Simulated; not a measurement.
# ThZn2, r2SCAN: a self-consistent calculation at fixed positions

Program: an electronic-structure code (development build), plane waves with its own PAW datasets. The cell matches entry 1527750 of the Crystallography Open Database, at 1.048 times its volume per atom.

## Input

Lengths are in Å, energies in eV and positions fractional. Keys for the starting density, mixing and convergence are left out.

```yaml
crystal:
  lattice:
    - [4.265954, 0.0, 0.0]
    - [-2.132977, 3.694428, 0.0]
    - [0.0, 0.0, 4.235483]
  atoms:
    - { symbol: Th, position: [0.0, 0.0, 0.0] }
    - { symbol: Zn, position: [0.3333, 0.6667, 0.5] }
    - { symbol: Zn, position: [0.6666, 0.3333, 0.5] }
kpoints:
  mp_grid: { grid: [5, 5, 4], shift: [0.0, 0.0, 0.5] }
magnetization:
  spin_polarized: false
scf:
  occupations: { method: gaussian, width: 0.0289 }
  lower_state_search: "off"
hamiltonian:
  pseudopotentials: { kind: paw }
  xc: r2scan
basis:
  ecutwfc: 500
```

## Result

- Free energy: -19896.5750 eV per cell, -6632.1917 eV per atom (its zero depends on the PAW datasets)
- Energy extrapolated to zero smearing: -19896.5731 eV per cell
- Valence electrons: 36
- k-points at the start of the run: 18
- Spin: not polarised

Electrons near each atom are the smooth valence density's integral over a sphere (radii in Å: Th 1.40, Zn 1.40). The spheres may overlap, only waves up to 11 Å⁻¹ are summed, and the values aren't ionic charges.

| Atom | Electrons |
|---|---|
| Th 1 | 8.38 |
| Zn 2 | 11.53 |
| Zn 3 | 11.53 |

Long-wave Fourier components of the smooth valence density, as its integral over the cell times exp(-iG·r), in electrons:

| h k l | d, Å | Re | Im |
|---|---|---|---|
| 0 0 1 | 4.236 | -13.4 | 0.00 |
| 0 1 0 | 3.694 | -4.02 | 0.00 |
| 1 0 0 | 3.694 | -4.03 | 0.00 |
| 1 -1 0 | 3.694 | -4.03 | 0.00 |
| 0 1 1 | 2.784 | 11.2 | 0.00 |
| 0 1 -1 | 2.784 | 11.2 | 0.00 |
| 1 0 1 | 2.784 | 11.2 | 0.00 |
| 1 0 -1 | 2.784 | 11.2 | 0.00 |
| 1 -1 1 | 2.784 | 11.2 | 0.00 |
| 1 -1 -1 | 2.784 | 11.2 | 0.00 |
| 1 1 0 | 2.133 | 14.7 | 0.00 |
| 1 -2 0 | 2.133 | 14.7 | 0.00 |
| 2 -1 0 | 2.133 | 14.7 | 0.01 |
| 0 0 2 | 2.118 | 14.7 | 0.00 |

This state isn't known to be the ground state.
